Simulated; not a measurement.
# Li2Al2B2, PBE: a self-consistent calculation at fixed positions

Program: an electronic-structure code (development build), plane waves with its own PAW datasets. The cell is a known structure type with other elements put in, at an estimated volume. It was generated, and needn't be a real material.

## Input

Lengths are in Å, energies in eV and positions fractional. Keys for the starting density, mixing and convergence are left out.

```yaml
crystal:
  lattice:
    - [3.127995, 0.0, 0.0]
    - [1.563997, -6.809622, 0.0]
    - [0.0, 0.0, -3.020872]
  atoms:
    - { symbol: Li, position: [0.0891, 0.8218, 0.75] }
    - { symbol: Li, position: [0.9109, 0.1782, 0.25] }
    - { symbol: Al, position: [0.304, 0.392, 0.75] }
    - { symbol: Al, position: [0.696, 0.608, 0.25] }
    - { symbol: B, position: [0.465, 0.07, 0.75] }
    - { symbol: B, position: [0.535, 0.93, 0.25] }
kpoints:
  mp_grid: { grid: [6, 3, 6], shift: [0.5, 0.5, 0.0] }
magnetization:
  spin_polarized: false
scf:
  occupations: { method: fermi_dirac }
  lower_state_search: "off"
hamiltonian:
  pseudopotentials: { kind: paw }
  xc: pbe
basis:
  ecutwfc: 420
```

## Result

- Free energy: -1795.6538 eV per cell, -299.2756 eV per atom (its zero depends on the PAW datasets)
- Energy extrapolated to zero smearing: -1795.6255 eV per cell
- Valence electrons: 18
- k-points at the start of the run: 36
- Spin: not polarised

Electrons near each atom are the smooth valence density's integral over a sphere (radii in Å: Li 1.40, Al 1.40, B 1.15). The spheres may overlap, only waves up to 11 Å⁻¹ are summed, and the values aren't ionic charges.

| Atom | Electrons |
|---|---|
| Li 1 | 3.45 |
| Li 2 | 3.45 |
| Al 3 | 2.39 |
| Al 4 | 2.39 |
| B 5 | 2.97 |
| B 6 | 2.97 |

Long-wave Fourier components of the smooth valence density, as its integral over the cell times exp(-iG·r), in electrons:

| h k l | d, Å | Re | Im |
|---|---|---|---|
| 0 1 0 | 6.810 | 3.63 | 0.00 |
| 0 2 0 | 3.405 | 0.04 | 0.00 |
| 1 0 0 | 3.049 | 0.02 | 0.00 |
| 0 1 1 | 2.761 | -1.79 | 0.00 |
| 0 1 -1 | 2.761 | 1.79 | 0.00 |
| 1 2 0 | 2.576 | -1.74 | 0.00 |
| 1 -1 0 | 2.576 | -1.74 | 0.00 |
| 0 3 0 | 2.270 | -2.91 | 0.00 |
| 0 2 1 | 2.260 | -1.39 | 0.00 |
| 0 2 -1 | 2.260 | 1.39 | 0.00 |
| 1 0 1 | 2.146 | 1.85 | 0.00 |
| 1 0 -1 | 2.146 | -1.85 | 0.00 |
| 1 1 1 | 2.146 | -1.85 | 0.00 |
| 1 1 -1 | 2.146 | 1.85 | 0.00 |

This state isn't known to be the ground state.
